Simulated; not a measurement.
# N2Ag2O2C2, PBEsol: a self-consistent calculation at fixed positions

Program: an electronic-structure code (development build), plane waves with its own PAW datasets. The cell is a slab in vacuum. It was generated, and needn't be a real material.

## Input

Lengths are in Å, energies in eV and positions fractional. Keys for the starting density, mixing and convergence are left out.

```yaml
crystal:
  lattice:
    - [5.523132, 0.0, 0.0]
    - [-0.002099, 6.397017, 0.0]
    - [0.0, 0.0, 19.77014534]
  atoms:
    - { symbol: "N", position: [0.779354, 0.253094, 0.47414434] }
    - { symbol: "N", position: [0.201078, 0.766217, 0.5700588] }
    - { symbol: Ag, position: [0.005499, 0.977937, 0.43257941] }
    - { symbol: Ag, position: [0.998074, 0.502238, 0.4299412] }
    - { symbol: O, position: [0.385054, 0.259478, 0.51175304] }
    - { symbol: O, position: [0.614172, 0.759596, 0.53327256] }
    - { symbol: C, position: [0.585894, 0.24953, 0.49169806] }
    - { symbol: C, position: [0.419003, 0.74873, 0.55218773] }
kpoints:
  mp_grid: { grid: [3, 3, 1], shift: [0.0, 0.0, 0.0] }
magnetization:
  spin_polarized: false
scf:
  occupations: { method: fermi_dirac }
  lower_state_search: "off"
hamiltonian:
  pseudopotentials: { kind: paw }
  xc: pbesol
efield:
  axis: 3
  dipole_correction: true
basis:
  ecutwfc: 420
```

## Result

- Free energy: -17408.1478 eV per cell, -2176.0185 eV per atom (its zero depends on the PAW datasets)
- Energy extrapolated to zero smearing: -17408.0838 eV per cell
- Valence electrons: 68
- k-points at the start of the run: 5
- Spin: not polarised

Electrons near each atom are the smooth valence density's integral over a sphere (radii in Å: N 1.02, Ag 1.40, O 0.95, C 1.06). The spheres may overlap, only waves up to 11 Å⁻¹ are summed, and the values aren't ionic charges.

| Atom | Electrons |
|---|---|
| N 1 | 5.51 |
| N 2 | 4.99 |
| Ag 3 | 17.77 |
| Ag 4 | 17.82 |
| O 5 | 5.97 |
| O 6 | 6.03 |
| C 7 | 5.95 |
| C 8 | 5.62 |

Long-wave Fourier components of the smooth valence density, as the integral over the cell of the density times exp(-iG·r), in electrons:

| h k l | d, Å | Re | Im |
|---|---|---|---|
| 0 0 1 | 19.770 | -62.9 | -11.5 |
| 0 0 2 | 9.885 | 49.1 | 20.1 |
| 0 0 3 | 6.590 | -30.0 | -23.8 |
| 0 1 0 | 6.397 | 0.21 | 2.58 |
| 0 1 1 | 6.086 | -3.92 | -1.08 |
| 0 1 -1 | 6.086 | 3.34 | -2.23 |
| 1 0 0 | 5.523 | 21.7 | -0.14 |
| 0 1 2 | 5.370 | 7.16 | -1.76 |
| 0 1 -2 | 5.370 | -6.19 | 0.09 |
| 1 0 1 | 5.319 | -16.0 | -15.3 |
| 1 0 -1 | 5.319 | -21.1 | 14.8 |
| 0 0 4 | 4.942 | 10.2 | 22.2 |
| 1 0 2 | 4.822 | 5.50 | 28.2 |
| 1 0 -2 | 4.822 | 14.6 | -25.6 |

This state isn't known to be the ground state.
